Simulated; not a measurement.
# AsTlLi2O6, PBE: a self-consistent calculation at fixed positions

Program: an electronic-structure code (development build), plane waves with its own PAW datasets. The cell is a crystal's, with a point defect. It was generated, and needn't be a real material.

## Input

Lengths are in Å, energies in eV and positions fractional. Keys for the starting density, mixing and convergence are left out.

```yaml
crystal:
  lattice:
    - [2.599672, 4.374587, 0.083167]
    - [-2.416904, 4.269065, 0.018144]
    - [0.003135, -2.823593, 4.980704]
  atoms:
    - { symbol: As, position: [0.366098, 0.340174, 0.052293] }
    - { symbol: Tl, position: [0.666639, 0.648761, 0.976853] }
    - { symbol: Li, position: [0.166388, 0.096449, 0.395118] }
    - { symbol: Li, position: [0.88124, 0.85072, 0.61255] }
    - { symbol: O, position: [0.292751, 0.544564, 0.762595] }
    - { symbol: O, position: [0.948662, 0.314707, 0.803042] }
    - { symbol: O, position: [0.572046, 0.940007, 0.76653] }
    - { symbol: O, position: [0.694674, 0.52685, 0.222466] }
    - { symbol: O, position: [0.069864, 0.72827, 0.214282] }
    - { symbol: O, position: [0.463834, 0.066512, 0.201876] }
kpoints:
  mp_grid: { grid: [4, 5, 4], shift: [0.5, 0.5, 0.5] }
magnetization:
  spin_polarized: false
scf:
  occupations: { method: fermi_dirac }
  lower_state_search: "off"
hamiltonian:
  pseudopotentials: { kind: paw }
  xc: pbe
total_charge: 1
basis:
  ecutwfc: 420
```

## Result

- Free energy: -20109.1041 eV per cell, -2010.9104 eV per atom (its zero depends on the PAW datasets)
- Energy extrapolated to zero smearing: -20109.0397 eV per cell
- Valence electrons: 69
- k-points at the start of the run: 40
- Spin: not polarised

Electrons near each atom are the smooth valence density's integral over a sphere (radii in Å: As 1.40, Tl 1.40, Li 1.40, O 0.95). The spheres may overlap, only waves up to 11 Å⁻¹ are summed, and the values aren't ionic charges.

| Atom | Electrons |
|---|---|
| As 1 | 15.32 |
| Tl 2 | 13.27 |
| Li 3 | 2.98 |
| Li 4 | 3.16 |
| O 5 | 5.56 |
| O 6 | 5.72 |
| O 7 | 5.57 |
| O 8 | 5.85 |
| O 9 | 5.65 |
| O 10 | 5.86 |

Long-wave Fourier components of the smooth valence density, as its integral over the cell times exp(-iG·r), in electrons:

| h k l | d, Å | Re | Im |
|---|---|---|---|
| 0 0 1 | 5.012 | 24.3 | -2.28 |
| 1 0 0 | 4.276 | -12.7 | -1.02 |
| 1 1 -1 | 4.126 | -10.4 | 1.81 |
| 0 1 0 | 4.086 | -11.5 | 0.36 |
| 1 1 0 | 3.781 | -11.9 | 3.66 |
| 1 0 -1 | 3.753 | -9.55 | -2.78 |
| 0 1 -1 | 3.722 | -11.9 | -3.27 |
| 1 0 1 | 2.911 | -13.4 | 1.83 |
| 1 1 -2 | 2.804 | -14.0 | -1.14 |
| 0 1 1 | 2.804 | -11.2 | -3.18 |
| 2 1 -1 | 2.542 | 7.49 | 0.52 |
| 0 0 2 | 2.506 | -8.12 | -5.19 |
| 1 -1 0 | 2.506 | 8.55 | -2.47 |
| 1 1 1 | 2.494 | -3.33 | 2.63 |

This state isn't known to be the ground state.
